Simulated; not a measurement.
# O6W2, a composed functional: a self-consistent calculation at fixed positions

Program: an electronic-structure code (development build), plane waves with its own PAW datasets. The cell is strained, with displaced atoms. It was generated, and needn't be a real material.

## Input

Lengths are in Å, energies in eV and positions fractional. Keys for the starting density, mixing and convergence are left out.

```yaml
crystal:
  lattice:
    - [5.62884216, -0.0063715, -0.15244992]
    - [-0.0063715, 5.66492063, 0.13861143]
    - [-0.1027213, 0.09339687, 3.91348787]
  atoms:
    - { symbol: O, position: [0.26229932, 0.24976935, 0.4737484], spin: 0.0 }
    - { symbol: O, position: [0.74454801, 0.73778395, 0.549767], spin: 0.0 }
    - { symbol: W, position: [0.25661593, 0.25550288, 0.93196968], spin: 1.0 }
    - { symbol: W, position: [0.74966568, 0.76193851, 0.05806276], spin: 1.0 }
    - { symbol: O, position: [0.98401577, 0.99044175, 0.9998672], spin: 0.0 }
    - { symbol: O, position: [0.5069016, 0.01800353, 0.0161529], spin: 0.0 }
    - { symbol: O, position: [0.50450019, 0.50817628, 0.99860438], spin: 0.0 }
    - { symbol: O, position: [0.99029957, 0.4894564, 0.00422679], spin: 0.0 }
kpoints:
  mp_grid: { grid: [3, 3, 5], shift: [0.0, 0.5, 0.0] }
magnetization:
  spin_polarized: true
scf:
  occupations: { method: fermi_dirac }
hamiltonian:
  pseudopotentials: { kind: paw }
  xc: { exchange: r2scan, correlation: pbe }
basis:
  ecutwfc: 500
```

## Result

- Free energy: -24202.6052 eV per cell, -3025.3256 eV per atom (its zero depends on the PAW datasets)
- Energy extrapolated to zero smearing: -24202.6047 eV per cell
- Valence electrons: 64
- k-points at the start of the run: 23
- Spin: collinear, with every site's spin moment under 0.01 μB

Electrons near each atom are the smooth valence density's integral over a sphere (radii in Å: O 0.95, W 1.40). The spheres may overlap, only waves up to 11 Å⁻¹ are summed, and the values aren't ionic charges.

| Atom | Electrons |
|---|---|
| O 1 | 5.79 |
| O 2 | 5.76 |
| W 3 | 12.70 |
| W 4 | 12.80 |
| O 5 | 5.73 |
| O 6 | 5.74 |
| O 7 | 5.70 |
| O 8 | 5.65 |

Long-wave Fourier components of the smooth valence density, as its integral over the cell times exp(-iG·r), in electrons:

| h k l | d, Å | Re | Im |
|---|---|---|---|
| 0 1 0 | 5.660 | -0.07 | -0.39 |
| 1 0 0 | 5.623 | -1.13 | 1.38 |
| 1 -1 0 | 3.990 | 28.1 | 0.01 |
| 1 1 0 | 3.988 | -28.1 | 1.78 |
| 0 0 1 | 3.906 | 26.8 | 0.67 |
| 1 0 -1 | 3.291 | -3.56 | 1.22 |
| 0 1 1 | 3.290 | 4.23 | -0.81 |
| 0 1 -1 | 3.145 | -2.92 | 0.81 |
| 1 0 1 | 3.131 | 3.76 | 1.55 |
| 1 -1 -1 | 2.897 | 3.69 | -0.70 |
| 0 2 0 | 2.830 | -4.56 | 0.52 |
| 2 0 0 | 2.812 | -4.50 | 1.70 |
| 1 1 -1 | 2.796 | -3.79 | 2.01 |
| 1 1 1 | 2.785 | -3.35 | 1.09 |

This state isn't known to be the ground state.
